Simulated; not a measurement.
# Se4CrTb2, PBE +U: a self-consistent calculation at fixed positions

Program: an electronic-structure code (development build), plane waves with its own PAW datasets. The cell is a known structure type with other elements put in, at an estimated volume. It was generated, and needn't be a real material.

## Input

Lengths are in Å, energies in eV and positions fractional. Keys for the starting density, mixing and convergence are left out.

```yaml
crystal:
  lattice:
    - [0.0, 3.69021394, 0.0]
    - [4.21308738, -1.84510646, 5.82498236]
    - [3.22352534, 0.0, -5.82498236]
  atoms:
    - { symbol: Se, position: [0.6353, 0.2706, 0.9746] }
    - { symbol: Se, position: [0.3647, 0.7294, 0.0254] }
    - { symbol: Cr, position: [0.0, 0.0, 0.0], spin: 1.5 }
    - { symbol: Se, position: [0.899, 0.798, 0.554] }
    - { symbol: Se, position: [0.101, 0.202, 0.446] }
    - { symbol: Tb, position: [0.2575, 0.515, 0.32], spin: 3.0 }
    - { symbol: Tb, position: [0.7425, 0.485, 0.68], spin: 3.0 }
kpoints:
  mp_grid: { grid: [5, 3, 3], shift: [0.5, 0.0, 0.5] }
magnetization:
  spin_polarized: true
scf:
  occupations: { method: fermi_dirac, width: 0.0375 }
hamiltonian:
  pseudopotentials: { kind: paw }
  xc: pbe
  hubbard:
    projectors: all-electron-ortho-atomic
    sites:
      - { species: Cr, l: d, u: 5.9, j: 0.67 }
      - { species: Tb, l: f, u: 6.4, j: 0.88 }
basis:
  ecutwfc: 420
```

## Result

- Free energy: -45146.0661 eV per cell, -6449.4380 eV per atom (its zero depends on the PAW datasets)
- Energy extrapolated to zero smearing: -45146.0630 eV per cell
- Valence electrons: 116
- k-points at the start of the run: 23
- Spin: collinear
- Total spin moment of the cell: about 16.0 μB

Electrons near each atom are the smooth valence density's integral over a sphere (radii in Å: Se 1.40, Cr 1.40, Tb 1.40). The spheres may overlap, only waves up to 11 Å⁻¹ are summed, and the values aren't ionic charges. The spin moments are the program's own, from other spheres that don't overlap.

| Atom | Electrons | Spin moment, μB |
|---|---|---|
| Se 1 | 15.10 | -0.17 |
| Se 2 | 15.10 | -0.17 |
| Cr 3 | 12.91 | 3.81 |
| Se 4 | 15.24 | -0.09 |
| Se 5 | 15.24 | -0.09 |
| Tb 6 | 16.91 | 6.02 |
| Tb 7 | 16.91 | 6.02 |

Long-wave Fourier components of the smooth valence density, as its integral over the cell times exp(-iG·r), in electrons:

| h k l | d, Å | Re | Im |
|---|---|---|---|
| 0 1 0 | 6.507 | -15.5 | 0.00 |
| 0 0 1 | 6.026 | -0.24 | 0.00 |
| 0 1 -1 | 5.825 | 16.1 | 0.00 |
| 0 1 1 | 3.705 | 9.99 | 0.00 |
| 0 2 -1 | 3.566 | 5.14 | 0.00 |
| 1 0 0 | 3.550 | 12.6 | 0.00 |
| 1 -1 0 | 3.550 | 12.6 | 0.00 |
| 0 1 -2 | 3.326 | 8.78 | 0.00 |
| 0 2 0 | 3.253 | -7.52 | 0.00 |
| 1 0 -1 | 3.227 | 7.17 | 0.00 |
| 1 -1 1 | 3.227 | 7.17 | 0.00 |
| 0 0 2 | 3.013 | 32.6 | 0.00 |
| 1 0 1 | 2.914 | -47.6 | 0.00 |
| 1 -1 -1 | 2.914 | -47.6 | 0.00 |

This state isn't known to be the ground state. An open f shell has many self-consistent states, and a run often ends in a higher one.
